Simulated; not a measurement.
# Cs2Br6Se, a composed functional: a self-consistent calculation at fixed positions

Program: an electronic-structure code (development build), plane waves with its own PAW datasets. The cell is a crystal's, with a point defect. It was generated, and needn't be a real material.

## Input

Lengths are in Å, energies in eV and positions fractional. Keys for the starting density, mixing and convergence are left out.

```yaml
crystal:
  lattice:
    - [0.00017, 5.43952, 5.39148]
    - [5.256903, 0.187059, 5.20459]
    - [5.463863, 5.45959, -0.019901]
  atoms:
    - { symbol: Cs, position: [0.242727, 0.252029, 0.252036] }
    - { symbol: Cs, position: [0.758585, 0.745722, 0.748016] }
    - { symbol: Br, position: [0.007968, 0.994426, 0.003995] }
    - { symbol: Br, position: [0.760086, 0.236202, 0.251451] }
    - { symbol: Br, position: [0.250988, 0.749264, 0.246413] }
    - { symbol: Se, position: [0.247905, 0.74968, 0.76245] }
    - { symbol: Br, position: [0.761814, 0.230696, 0.767138] }
    - { symbol: Br, position: [0.238955, 0.25055, 0.755507] }
    - { symbol: Br, position: [0.753507, 0.749405, 0.255818] }
kpoints:
  mp_grid: { grid: [3, 3, 3], shift: [0.0, 0.0, 0.5] }
magnetization:
  spin_polarized: false
scf:
  occupations: { method: fermi_dirac }
  lower_state_search: "off"
hamiltonian:
  pseudopotentials: { kind: paw }
  xc: { exchange: r2scan, correlation: pbesol }
basis:
  ecutwfc: 500
```

## Result

- Free energy: -33675.6455 eV per cell, -3741.7384 eV per atom (its zero depends on the PAW datasets)
- Energy extrapolated to zero smearing: -33675.5921 eV per cell
- Valence electrons: 76
- k-points at the start of the run: 14
- Spin: not polarised

Electrons near each atom are the smooth valence density's integral over a sphere (radii in Å: Cs 1.40, Br 1.40, Se 1.40). The spheres may overlap, only waves up to 11 Å⁻¹ are summed, and the values aren't ionic charges.

| Atom | Electrons |
|---|---|
| Cs 1 | 6.70 |
| Cs 2 | 6.69 |
| Br 3 | 5.95 |
| Br 4 | 6.09 |
| Br 5 | 6.01 |
| Se 6 | 14.78 |
| Br 7 | 6.02 |
| Br 8 | 6.02 |
| Br 9 | 6.01 |

Long-wave Fourier components of the smooth valence density, as its integral over the cell times exp(-iG·r), in electrons:

| h k l | d, Å | Re | Im |
|---|---|---|---|
| 0 0 1 | 6.259 | 7.11 | 8.47 |
| 1 0 0 | 6.230 | 7.59 | -8.97 |
| 1 1 1 | 6.228 | 7.18 | 8.47 |
| 0 1 0 | 5.944 | 6.14 | 8.95 |
| 0 1 1 | 5.354 | -5.44 | 0.49 |
| 1 0 1 | 5.351 | 12.1 | -0.87 |
| 1 1 0 | 5.303 | 12.1 | 0.21 |
| 1 1 2 | 3.862 | -3.96 | 1.69 |
| 1 0 -1 | 3.845 | -4.11 | -1.56 |
| 2 1 1 | 3.829 | 12.7 | -0.78 |
| 1 -1 0 | 3.712 | -4.24 | 1.00 |
| 0 1 -1 | 3.707 | 12.5 | 0.53 |
| 1 2 1 | 3.695 | -4.32 | 0.88 |
| 0 1 2 | 3.288 | 1.86 | -8.14 |

This state isn't known to be the ground state.
